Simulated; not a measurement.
# K2MnSe2O6, r2SCAN: a self-consistent calculation at fixed positions

Program: an electronic-structure code (development build), plane waves with its own PAW datasets. The cell is strained, with displaced atoms. It was generated, and needn't be a real material.

## Input

Lengths are in Å, energies in eV and positions fractional. Keys for the starting density, mixing and convergence are left out.

```yaml
crystal:
  lattice:
    - [2.81426, 4.854476, -0.003403]
    - [-2.794975, 4.843342, 0.043985]
    - [-0.058942, -3.206641, 6.195069]
  atoms:
    - { symbol: K, position: [0.175512, 0.202561, 0.591031] }
    - { symbol: K, position: [0.808544, 0.794191, 0.407673] }
    - { symbol: Mn, position: [0.994423, 0.998927, 0.016565] }
    - { symbol: Se, position: [0.623702, 0.621029, 0.883578] }
    - { symbol: Se, position: [0.365607, 0.36479, 0.096648] }
    - { symbol: O, position: [0.764933, 0.267323, 0.777481] }
    - { symbol: O, position: [0.746269, 0.762501, 0.771751] }
    - { symbol: O, position: [0.240936, 0.75712, 0.748934] }
    - { symbol: O, position: [0.256832, 0.728885, 0.242988] }
    - { symbol: O, position: [0.739786, 0.234536, 0.232794] }
    - { symbol: O, position: [0.268894, 0.231786, 0.235912] }
kpoints:
  mp_grid: { grid: [4, 4, 3], shift: [0.0, 0.5, 0.5] }
magnetization:
  spin_polarized: false
scf:
  occupations: { method: gaussian, width: 0.0159 }
  lower_state_search: "off"
hamiltonian:
  pseudopotentials: { kind: paw }
  xc: r2scan
basis:
  ecutwfc: 500
```

## Result

- Free energy: -21353.4338 eV per cell, -1941.2213 eV per atom (its zero depends on the PAW datasets)
- Energy extrapolated to zero smearing: -21353.4319 eV per cell
- Valence electrons: 101
- k-points at the start of the run: 24
- Spin: not polarised

Electrons near each atom are the smooth valence density's integral over a sphere (radii in Å: K 1.40, Mn 1.40, Se 1.40, O 0.95). The spheres may overlap, only waves up to 11 Å⁻¹ are summed, and the values aren't ionic charges.

| Atom | Electrons |
|---|---|
| K 1 | 7.85 |
| K 2 | 7.86 |
| Mn 3 | 14.22 |
| Se 4 | 16.27 |
| Se 5 | 16.01 |
| O 6 | 5.75 |
| O 7 | 5.68 |
| O 8 | 5.63 |
| O 9 | 5.66 |
| O 10 | 5.67 |
| O 11 | 5.66 |

Long-wave Fourier components of the smooth valence density, as its integral over the cell times exp(-iG·r), in electrons:

| h k l | d, Å | Re | Im |
|---|---|---|---|
| 0 0 1 | 6.208 | 25.9 | -0.15 |
| 0 1 0 | 4.712 | -1.17 | -0.58 |
| 1 0 0 | 4.694 | -0.48 | 0.12 |
| 1 1 -1 | 4.683 | -2.44 | 1.72 |
| 1 0 -1 | 4.330 | 9.21 | 0.95 |
| 1 1 0 | 4.316 | 11.5 | 0.45 |
| 0 1 -1 | 4.266 | 10.4 | 0.66 |
| 0 1 1 | 3.390 | -17.6 | -4.64 |
| 1 0 1 | 3.346 | -18.8 | 0.29 |
| 1 1 -2 | 3.344 | -17.9 | 3.66 |
| 0 0 2 | 3.104 | -7.15 | -1.01 |
| 1 0 -2 | 2.972 | 34.7 | 2.06 |
| 1 1 1 | 2.966 | 34.2 | 1.59 |
| 0 1 -2 | 2.927 | 31.3 | 1.31 |

This state isn't known to be the ground state.
